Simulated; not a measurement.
# Co4Ho4Si4, r2SCAN +U: a self-consistent calculation at fixed positions

Program: an electronic-structure code (development build), plane waves with its own PAW datasets. The cell is a known structure type with other elements put in, at an estimated volume. It was generated, and needn't be a real material.

## Input

Lengths are in Å, energies in eV and positions fractional. Keys for the starting density, mixing and convergence are left out.

```yaml
crystal:
  lattice:
    - [6.475434, 0.0, 0.0]
    - [0.0, 4.026667, 0.0]
    - [0.0, 0.0, 7.241954]
  atoms:
    - { symbol: Co, position: [0.34135, 0.25, 0.43765] }
    - { symbol: Co, position: [0.15865, 0.75, 0.93765] }
    - { symbol: Co, position: [0.84135, 0.25, 0.06235] }
    - { symbol: Co, position: [0.65865, 0.75, 0.56235] }
    - { symbol: Ho, position: [0.99114, 0.25, 0.6864] }
    - { symbol: Ho, position: [0.50886, 0.75, 0.1864] }
    - { symbol: Ho, position: [0.49114, 0.25, 0.8136] }
    - { symbol: Ho, position: [0.00886, 0.75, 0.3136] }
    - { symbol: Si, position: [0.206, 0.25, 0.1151] }
    - { symbol: Si, position: [0.294, 0.75, 0.6151] }
    - { symbol: Si, position: [0.706, 0.25, 0.3849] }
    - { symbol: Si, position: [0.794, 0.75, 0.8849] }
kpoints:
  mp_grid: { grid: [3, 5, 3], shift: [0.5, 0.5, 0.5] }
magnetization:
  spin_polarized: false
scf:
  occupations: { method: gaussian, width: 0.0276 }
hamiltonian:
  pseudopotentials: { kind: paw }
  xc: r2scan
  hubbard:
    projectors: atomic
    sites:
      - { species: Co, l: d, u_eff: 6.83 }
      - { species: Ho, l: f, u_eff: 3.98 }
basis:
  ecutwfc: 500
```

## Result

- Free energy: -68377.9958 eV per cell, -5698.1663 eV per atom (its zero depends on the PAW datasets)
- Energy extrapolated to zero smearing: -68377.9956 eV per cell
- Valence electrons: 168
- k-points at the start of the run: 23 (the crystal's symmetry wasn't imposed)
- Spin: not polarised

Electrons near each atom are the smooth valence density's integral over a sphere (radii in Å: Co 1.39, Ho 1.40, Si 1.40). The spheres may overlap, only waves up to 11 Å⁻¹ are summed, and the values aren't ionic charges.

| Atom | Electrons |
|---|---|
| Co 1 | 17.05 |
| Co 2 | 17.05 |
| Co 3 | 17.05 |
| Co 4 | 17.05 |
| Ho 5 | 19.01 |
| Ho 6 | 19.01 |
| Ho 7 | 19.01 |
| Ho 8 | 19.01 |
| Si 9 | 3.65 |
| Si 10 | 3.65 |
| Si 11 | 3.65 |
| Si 12 | 3.65 |

Eigenvalues of the Hubbard occupation matrices (for one spin):

- Co 1 3d: 0.69 0.87 0.89 0.90 0.93
- Co 2 3d: 0.69 0.87 0.89 0.90 0.93
- Co 3 3d: 0.69 0.87 0.89 0.90 0.93
- Co 4 3d: 0.69 0.87 0.89 0.90 0.93
- Ho 5 4f: 0.02 0.11 1.00 1.00 1.00 1.00 1.00
- Ho 6 4f: 0.02 0.11 1.00 1.00 1.00 1.00 1.00
- Ho 7 4f: 0.02 0.11 1.00 1.00 1.00 1.00 1.00
- Ho 8 4f: 0.02 0.11 1.00 1.00 1.00 1.00 1.00

Long-wave Fourier components of the smooth valence density, as its integral over the cell times exp(-iG·r), in electrons:

| h k l | d, Å | Re | Im |
|---|---|---|---|
| 1 0 1 | 4.827 | 5.66 | 0.00 |
| 1 0 -1 | 4.827 | 5.66 | 0.00 |
| 0 0 2 | 3.621 | -2.14 | 0.00 |
| 0 1 1 | 3.519 | 29.6 | -0.02 |
| 0 1 -1 | 3.519 | -29.6 | 0.02 |
| 2 0 0 | 3.238 | 29.8 | 0.00 |
| 1 0 2 | 3.160 | 28.4 | 0.00 |
| 1 0 -2 | 3.160 | -28.4 | 0.00 |
| 1 1 1 | 3.092 | 35.7 | 0.01 |
| 1 1 -1 | 3.092 | 35.7 | 0.01 |
| 1 -1 1 | 3.092 | -35.7 | 0.01 |
| 1 -1 -1 | 3.092 | -35.7 | 0.01 |
| 2 0 1 | 2.956 | 10.7 | 0.00 |
| 2 0 -1 | 2.956 | -10.7 | 0.00 |

This state isn't known to be the ground state.
